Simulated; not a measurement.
# Zn2W2O8, a composed functional +U: a self-consistent calculation at fixed positions

Program: an electronic-structure code (development build), plane waves with its own PAW datasets. The cell is strained, with displaced atoms. It was generated, and needn't be a real material.

## Input

Lengths are in Å, energies in eV and positions fractional. Keys for the starting density, mixing and convergence are left out.

```yaml
crystal:
  lattice:
    - [4.73326559, 0.01288703, 0.06129115]
    - [0.01570793, 5.80658736, -0.01415653]
    - [0.00948695, -0.01234181, 5.03899368]
  atoms:
    - { symbol: Zn, position: [0.50250504, 0.6906172, 0.24973487] }
    - { symbol: Zn, position: [0.50234968, 0.3124407, 0.75062043] }
    - { symbol: W, position: [0.002452, 0.17785126, 0.24696937], spin: 1.0 }
    - { symbol: W, position: [0.99824598, 0.8217553, 0.74666113], spin: 1.0 }
    - { symbol: O, position: [0.24350626, 0.35401079, 0.39039942] }
    - { symbol: O, position: [0.75655066, 0.35342423, 0.11065466] }
    - { symbol: O, position: [0.75682954, 0.64375282, 0.60895751] }
    - { symbol: O, position: [0.24350567, 0.64599735, 0.88797396] }
    - { symbol: O, position: [0.20026247, 0.89272633, 0.47611585] }
    - { symbol: O, position: [0.80160464, 0.89336012, 0.02742752] }
    - { symbol: O, position: [0.79999574, 0.11066273, 0.5228331] }
    - { symbol: O, position: [0.19773043, 0.10203912, 0.97525905] }
kpoints:
  mp_grid: { grid: [4, 3, 4], shift: [0.5, 0.0, 0.0] }
magnetization:
  spin_polarized: true
scf:
  occupations: { method: methfessel_paxton, width: 0.2425 }
hamiltonian:
  pseudopotentials: { kind: paw }
  xc:
    exchange: { pbe: { weight: 1.0, kappa: 0.999, mu: 0.2434 } }
    correlation: pbesol
  hubbard:
    projectors: atomic
    sites: [{ species: W, l: d, u: 2.54, j: 0.89 }]
basis:
  ecutwfc: 420
```

## Result

- Free energy: -32119.3432 eV per cell, -2676.6119 eV per atom (its zero depends on the PAW datasets)
- Energy extrapolated to zero smearing: -32119.3432 eV per cell
- Valence electrons: 100
- k-points at the start of the run: 24
- Spin: collinear, with every site's spin moment under 0.01 μB

Electrons near each atom are the smooth valence density's integral over a sphere (radii in Å: Zn 1.40, W 1.40, O 0.95). The spheres may overlap, only waves up to 11 Å⁻¹ are summed, and the values aren't ionic charges.

| Atom | Electrons |
|---|---|
| Zn 1 | 10.94 |
| Zn 2 | 10.93 |
| W 3 | 15.19 |
| W 4 | 15.11 |
| O 5 | 5.87 |
| O 6 | 5.88 |
| O 7 | 5.88 |
| O 8 | 5.86 |
| O 9 | 5.97 |
| O 10 | 5.95 |
| O 11 | 5.95 |
| O 12 | 5.98 |

Long-wave Fourier components of the smooth valence density, as its integral over the cell times exp(-iG·r), in electrons:

| h k l | d, Å | Re | Im |
|---|---|---|---|
| 0 1 0 | 5.806 | 5.85 | 0.06 |
| 0 0 1 | 5.038 | -0.09 | -0.12 |
| 1 0 0 | 4.733 | 8.14 | 0.27 |
| 0 1 -1 | 3.815 | 7.38 | 0.19 |
| 0 1 1 | 3.796 | -6.86 | -0.47 |
| 1 1 0 | 3.679 | 18.8 | -0.35 |
| 1 -1 0 | 3.659 | 18.6 | -0.23 |
| 1 0 1 | 3.475 | 0.08 | -0.02 |
| 1 0 -1 | 3.424 | -0.01 | 0.03 |
| 1 1 1 | 2.983 | -27.5 | 0.29 |
| 1 -1 1 | 2.981 | 27.8 | -0.06 |
| 1 1 -1 | 2.959 | 28.4 | -0.66 |
| 1 -1 -1 | 2.940 | -28.1 | 0.47 |
| 0 2 0 | 2.903 | -21.0 | 0.20 |

This state isn't known to be the ground state.
